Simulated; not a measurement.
# Ba2Sn2Cu4Se8, PBE: a self-consistent calculation at fixed positions

Program: an electronic-structure code (development build), plane waves with its own PAW datasets. The cell is strained, with displaced atoms. It was generated, and needn't be a real material.

## Input

Lengths are in Å, energies in eV and positions fractional. Keys for the starting density, mixing and convergence are left out.

```yaml
crystal:
  lattice:
    - [-10.971398, -0.040013, -0.09006]
    - [0.007128, -5.617653, 3.347239]
    - [0.047558, 5.500633, 3.152515]
  atoms:
    - { symbol: Ba, position: [0.002466, 0.631334, 0.637277] }
    - { symbol: Ba, position: [0.499119, 0.628668, 0.626776] }
    - { symbol: Sn, position: [0.747069, 0.375138, 0.081687] }
    - { symbol: Sn, position: [0.257158, 0.073069, 0.356257] }
    - { symbol: Cu, position: [0.870188, 0.012366, 0.433963] }
    - { symbol: Cu, position: [0.139065, 0.441499, 0.019866] }
    - { symbol: Cu, position: [0.628472, 0.018193, 0.453703] }
    - { symbol: Cu, position: [0.372673, 0.436986, 0.003188] }
    - { symbol: Se, position: [0.93581, 0.637805, 0.141195] }
    - { symbol: Se, position: [0.072353, 0.119945, 0.636792] }
    - { symbol: Se, position: [0.562648, 0.637219, 0.123871] }
    - { symbol: Se, position: [0.428237, 0.117983, 0.62875] }
    - { symbol: Se, position: [0.75638, 0.329087, 0.437301] }
    - { symbol: Se, position: [0.246211, 0.423013, 0.326457] }
    - { symbol: Se, position: [0.752134, 0.978072, 0.752382] }
    - { symbol: Se, position: [0.241963, 0.749299, 0.963408] }
kpoints:
  mp_grid: { grid: [2, 3, 3], shift: [0.0, 0.5, 0.5] }
magnetization:
  spin_polarized: false
scf:
  occupations: { method: fermi_dirac }
  lower_state_search: "off"
hamiltonian:
  pseudopotentials: { kind: paw }
  xc: pbe
basis:
  ecutwfc: 420
```

## Result

- Free energy: -94211.3091 eV per cell, -5888.2068 eV per atom (its zero depends on the PAW datasets)
- Energy extrapolated to zero smearing: -94211.3073 eV per cell
- Valence electrons: 252
- k-points at the start of the run: 10
- Spin: not polarised

Electrons near each atom are the smooth valence density's integral over a sphere (radii in Å: Ba 1.40, Sn 1.40, Cu 1.40, Se 1.40). The spheres may overlap, only waves up to 11 Å⁻¹ are summed, and the values aren't ionic charges.

| Atom | Electrons |
|---|---|
| Ba 1 | 7.39 |
| Ba 2 | 7.37 |
| Sn 3 | 12.46 |
| Sn 4 | 12.55 |
| Cu 5 | 18.66 |
| Cu 6 | 18.72 |
| Cu 7 | 18.65 |
| Cu 8 | 18.67 |
| Se 9 | 15.16 |
| Se 10 | 15.12 |
| Se 11 | 15.17 |
| Se 12 | 15.23 |
| Se 13 | 15.24 |
| Se 14 | 15.29 |
| Se 15 | 15.20 |
| Se 16 | 15.24 |

Long-wave Fourier components of the smooth valence density, as the integral over the cell of the density times exp(-iG·r), in electrons:

| h k l | d, Å | Re | Im |
|---|---|---|---|
| 1 0 0 | 10.970 | -0.03 | -2.32 |
| 0 1 0 | 5.697 | -8.07 | -20.0 |
| 0 1 -1 | 5.556 | -82.7 | -0.74 |
| 0 0 1 | 5.523 | -9.99 | -19.5 |
| 2 0 0 | 5.485 | -33.7 | 0.24 |
| 1 -1 0 | 5.079 | 2.93 | 32.6 |
| 1 1 0 | 5.034 | -2.82 | 35.6 |
| 1 1 -1 | 4.972 | 11.4 | -1.24 |
| 1 0 -1 | 4.970 | -3.42 | -33.8 |
| 1 -1 1 | 4.941 | -5.65 | -0.01 |
| 1 0 1 | 4.898 | 2.34 | -38.3 |
| 2 -1 0 | 3.973 | -4.60 | -24.3 |
| 2 1 0 | 3.930 | -1.17 | 26.9 |
| 2 0 -1 | 3.928 | -6.61 | -22.5 |

This state isn't known to be the ground state.
